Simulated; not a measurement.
# Tl2W4, a composed functional: a self-consistent calculation at fixed positions

Program: an electronic-structure code (development build), plane waves with its own PAW datasets. The cell is a known structure type with other elements put in, at an estimated volume. It was generated, and needn't be a real material.

## Input

Lengths are in Å, energies in eV and positions fractional. Keys for the starting density, mixing and convergence are left out.

```yaml
crystal:
  lattice:
    - [5.69050205, 0.0, 0.0]
    - [0.0, 5.69050205, 0.0]
    - [0.0, 0.0, 3.79036202]
  atoms:
    - { symbol: Tl, position: [0.0, 0.0, 0.0] }
    - { symbol: Tl, position: [0.5, 0.5, 0.5] }
    - { symbol: W, position: [0.3024, 0.3024, 0.0] }
    - { symbol: W, position: [0.1976, 0.8024, 0.5] }
    - { symbol: W, position: [0.6976, 0.6976, 0.0] }
    - { symbol: W, position: [0.8024, 0.1976, 0.5] }
kpoints:
  mp_grid: { grid: [3, 3, 5], shift: [0.0, 0.0, 0.0] }
magnetization:
  spin_polarized: false
scf:
  occupations: { method: gaussian, width: 0.0131 }
  lower_state_search: "off"
hamiltonian:
  pseudopotentials: { kind: paw }
  xc:
    exchange: { pbe: { weight: 1.0, kappa: 0.961, mu: 0.2525 } }
    correlation: pbe
basis:
  ecutwfc: 420
```

## Result

- Free energy: -64735.5971 eV per cell, -10789.2662 eV per atom (its zero depends on the PAW datasets)
- Energy extrapolated to zero smearing: -64735.5968 eV per cell
- Valence electrons: 82
- k-points at the start of the run: 9
- Spin: not polarised

Electrons near each atom are the smooth valence density's integral over a sphere (radii in Å: Tl 1.40, W 1.40). The spheres may overlap, only waves up to 11 Å⁻¹ are summed, and the values aren't ionic charges.

| Atom | Electrons |
|---|---|
| Tl 1 | 12.51 |
| Tl 2 | 12.51 |
| W 3 | 12.44 |
| W 4 | 12.44 |
| W 5 | 12.44 |
| W 6 | 12.44 |

Long-wave Fourier components of the smooth valence density, as its integral over the cell times exp(-iG·r), in electrons:

| h k l | d, Å | Re | Im |
|---|---|---|---|
| 1 1 0 | 4.024 | 21.7 | 0.00 |
| 1 -1 0 | 4.024 | 21.7 | 0.00 |
| 0 1 1 | 3.155 | 4.46 | 0.00 |
| 0 1 -1 | 3.155 | 4.46 | 0.00 |
| 1 0 1 | 3.155 | 4.46 | 0.00 |
| 1 0 -1 | 3.155 | 4.46 | 0.00 |
| 0 2 0 | 2.845 | -8.52 | 0.00 |
| 2 0 0 | 2.845 | -8.52 | 0.00 |
| 1 1 1 | 2.759 | -23.5 | 0.00 |
| 1 1 -1 | 2.759 | -23.5 | 0.00 |
| 1 -1 1 | 2.759 | 23.5 | 0.00 |
| 1 -1 -1 | 2.759 | 23.5 | 0.00 |
| 1 2 0 | 2.545 | 13.6 | 0.00 |
| 1 -2 0 | 2.545 | -13.6 | 0.00 |

This state isn't known to be the ground state.
